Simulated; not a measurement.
# B2La2Ir2, PBE: a self-consistent calculation at fixed positions

Program: an electronic-structure code (development build), plane waves with its own PAW datasets. The cell is a known structure type with other elements put in, at an estimated volume. It was generated, and needn't be a real material.

## Input

Lengths are in Å, energies in eV and positions fractional. Keys for the starting density, mixing and convergence are left out.

```yaml
crystal:
  lattice:
    - [4.009658, 0.0, 0.0]
    - [0.0, 4.009658, 0.0]
    - [0.0, 0.0, 6.739576]
  atoms:
    - { symbol: B, position: [0.25, 0.25, 0.175] }
    - { symbol: B, position: [0.75, 0.75, 0.825] }
    - { symbol: La, position: [0.25, 0.25, 0.679] }
    - { symbol: La, position: [0.75, 0.75, 0.321] }
    - { symbol: Ir, position: [0.75, 0.25, 0.0] }
    - { symbol: Ir, position: [0.25, 0.75, 0.0] }
kpoints:
  mp_grid: { grid: [5, 5, 3], shift: [0.5, 0.5, 0.0] }
magnetization:
  spin_polarized: false
scf:
  occupations: { method: cold, width: 0.0112 }
  lower_state_search: "off"
hamiltonian:
  pseudopotentials: { kind: paw }
  xc: pbe
basis:
  ecutwfc: 420
```

## Result

- Free energy: -36685.0679 eV per cell, -6114.1780 eV per atom (its zero depends on the PAW datasets)
- Energy extrapolated to zero smearing: -36685.0678 eV per cell
- Valence electrons: 62
- k-points at the start of the run: 12
- Spin: not polarised

Electrons near each atom are the smooth valence density's integral over a sphere (radii in Å: B 1.15, La 1.40, Ir 1.40). The spheres may overlap, only waves up to 11 Å⁻¹ are summed, and the values aren't ionic charges.

| Atom | Electrons |
|---|---|
| B 1 | 2.70 |
| B 2 | 2.70 |
| La 3 | 8.38 |
| La 4 | 8.38 |
| Ir 5 | 16.22 |
| Ir 6 | 16.22 |

Long-wave Fourier components of the smooth valence density, as its integral over the cell times exp(-iG·r), in electrons:

| h k l | d, Å | Re | Im |
|---|---|---|---|
| 0 0 1 | 6.740 | 25.2 | 0.00 |
| 0 1 1 | 3.446 | 6.01 | 0.00 |
| 0 1 -1 | 3.446 | -6.01 | 0.00 |
| 1 0 1 | 3.446 | 6.01 | 0.00 |
| 1 0 -1 | 3.446 | -6.01 | 0.00 |
| 0 0 2 | 3.370 | 13.7 | 0.00 |
| 1 1 0 | 2.835 | 8.99 | 0.00 |
| 1 -1 0 | 2.835 | -8.99 | 0.00 |
| 1 1 1 | 2.613 | 18.9 | 0.00 |
| 1 1 -1 | 2.613 | 18.9 | 0.00 |
| 1 -1 1 | 2.613 | -18.9 | 0.00 |
| 1 -1 -1 | 2.613 | -18.9 | 0.00 |
| 0 1 2 | 2.580 | -6.06 | 0.00 |
| 0 1 -2 | 2.580 | 6.06 | 0.00 |

This state isn't known to be the ground state.
